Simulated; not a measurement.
# Br4Be2, PBE: a self-consistent calculation at fixed positions

Program: an electronic-structure code (development build), plane waves with its own PAW datasets. The cell matches entry 1526850 of the Crystallography Open Database, at 1.004 times its volume per atom.

## Input

Lengths are in Å, energies in eV and positions fractional. Keys for the starting density, mixing and convergence are left out.

```yaml
crystal:
  lattice:
    - [0.0, 0.0, 5.550061]
    - [5.576094, 0.0, 0.0]
    - [2.788047, 5.209127, -2.775031]
  atoms:
    - { symbol: Br, position: [0.11501, 0.09919, 0.23002] }
    - { symbol: Br, position: [0.88499, 0.90081, 0.76998] }
    - { symbol: Br, position: [0.38499, 0.32921, 0.76998] }
    - { symbol: Br, position: [0.61501, 0.67079, 0.23002] }
    - { symbol: Be, position: [0.25, 0.0, 0.0] }
    - { symbol: Be, position: [0.75, 0.0, 0.0] }
kpoints:
  mp_grid: { grid: [4, 4, 4], shift: [0.0, 0.0, 0.5] }
magnetization:
  spin_polarized: false
scf:
  occupations: { method: fermi_dirac }
  lower_state_search: "off"
hamiltonian:
  pseudopotentials: { kind: paw }
  xc: pbe
basis:
  ecutwfc: 420
```

## Result

- Free energy: -11324.3894 eV per cell, -1887.3982 eV per atom (its zero depends on the PAW datasets)
- Energy extrapolated to zero smearing: -11324.3894 eV per cell
- Valence electrons: 32
- k-points at the start of the run: 17
- Spin: not polarised

Electrons near each atom are the smooth valence density's integral over a sphere (radii in Å: Br 1.40, Be 1.31). The spheres may overlap, only waves up to 11 Å⁻¹ are summed, and the values aren't ionic charges.

| Atom | Electrons |
|---|---|
| Br 1 | 6.17 |
| Br 2 | 6.17 |
| Br 3 | 6.17 |
| Br 4 | 6.17 |
| Be 5 | 2.22 |
| Be 6 | 2.22 |

Long-wave Fourier components of the smooth valence density, as its integral over the cell times exp(-iG·r), in electrons:

| h k l | d, Å | Re | Im |
|---|---|---|---|
| 0 0 1 | 5.209 | 5.12 | 0.00 |
| 0 1 0 | 4.916 | 5.66 | 0.00 |
| 0 1 1 | 4.916 | 5.66 | 0.00 |
| 1 1 1 | 3.139 | -12.0 | 0.00 |
| 1 -1 0 | 3.139 | 12.0 | 0.00 |
| 1 1 -1 | 3.139 | 12.0 | 0.00 |
| 1 -1 -2 | 3.139 | -12.0 | 0.00 |
| 0 1 2 | 2.948 | -0.59 | 0.00 |
| 0 1 -1 | 2.948 | -0.59 | 0.00 |
| 0 2 1 | 2.788 | -7.85 | 0.00 |
| 2 0 -1 | 2.775 | 9.12 | 0.00 |
| 0 0 2 | 2.605 | -7.32 | 0.00 |
| 0 2 0 | 2.458 | -0.42 | 0.00 |
| 0 2 2 | 2.458 | -0.42 | 0.00 |

This state isn't known to be the ground state.
